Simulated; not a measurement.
# Ba2CuBrSi2, r2SCAN: a self-consistent calculation at fixed positions

Program: an electronic-structure code (development build), plane waves with its own PAW datasets. The cell is a known structure type with other elements put in, then strained and with its atoms displaced. It was generated, and needn't be a real material.

## Input

Lengths are in Å, energies in eV and positions fractional. Keys for the starting density, mixing and convergence are left out.

```yaml
crystal:
  lattice:
    - [4.514191, 0.016039, -0.073895]
    - [-2.243205, 3.945781, -0.000506]
    - [-2.421722, 1.210856, 10.374287]
  atoms:
    - { symbol: Ba, position: [0.753109, 0.254489, 0.241494] }
    - { symbol: Ba, position: [0.24549, 0.740312, 0.75724] }
    - { symbol: Cu, position: [0.50339, 0.494688, 0.500179] }
    - { symbol: Br, position: [0.001217, 0.003203, 0.001051] }
    - { symbol: Si, position: [0.444079, 0.560637, 0.318827] }
    - { symbol: Si, position: [0.560863, 0.441686, 0.683755] }
kpoints:
  mp_grid: { grid: [5, 5, 2], shift: [0.0, 0.0, 0.0] }
magnetization:
  spin_polarized: false
scf:
  occupations: { method: fermi_dirac }
  lower_state_search: "off"
hamiltonian:
  pseudopotentials: { kind: paw }
  xc: r2scan
basis:
  ecutwfc: 500
```

## Result

- Free energy: -22627.7714 eV per cell, -3771.2952 eV per atom (its zero depends on the PAW datasets)
- Energy extrapolated to zero smearing: -22627.6692 eV per cell
- Valence electrons: 54
- k-points at the start of the run: 26
- Spin: not polarised

Electrons near each atom are the smooth valence density's integral over a sphere (radii in Å: Ba 1.40, Cu 1.40, Br 1.40, Si 1.40). The spheres may overlap, only waves up to 11 Å⁻¹ are summed, and the values aren't ionic charges.

| Atom | Electrons |
|---|---|
| Ba 1 | 7.52 |
| Ba 2 | 7.53 |
| Cu 3 | 19.19 |
| Br 4 | 6.06 |
| Si 5 | 4.10 |
| Si 6 | 4.03 |

Long-wave Fourier components of the smooth valence density, as its integral over the cell times exp(-iG·r), in electrons:

| h k l | d, Å | Re | Im |
|---|---|---|---|
| 0 0 1 | 10.344 | -14.1 | 0.01 |
| 0 0 2 | 5.172 | 5.89 | -0.16 |
| 0 1 0 | 3.931 | -16.0 | -0.60 |
| 1 -1 -1 | 3.886 | -15.7 | 0.94 |
| 1 0 0 | 3.881 | -15.3 | 0.37 |
| 1 0 -1 | 3.845 | 13.1 | -0.35 |
| 0 1 1 | 3.814 | 13.0 | 0.17 |
| 1 -1 0 | 3.773 | 13.1 | -0.73 |
| 0 1 -1 | 3.550 | 28.3 | 0.60 |
| 1 -1 -2 | 3.517 | 27.9 | -0.90 |
| 1 0 1 | 3.454 | 27.7 | -0.33 |
| 0 0 3 | 3.448 | -10.1 | -0.12 |
| 1 0 -2 | 3.379 | -11.7 | 0.31 |
| 0 1 2 | 3.306 | -11.1 | -0.63 |

This state isn't known to be the ground state.
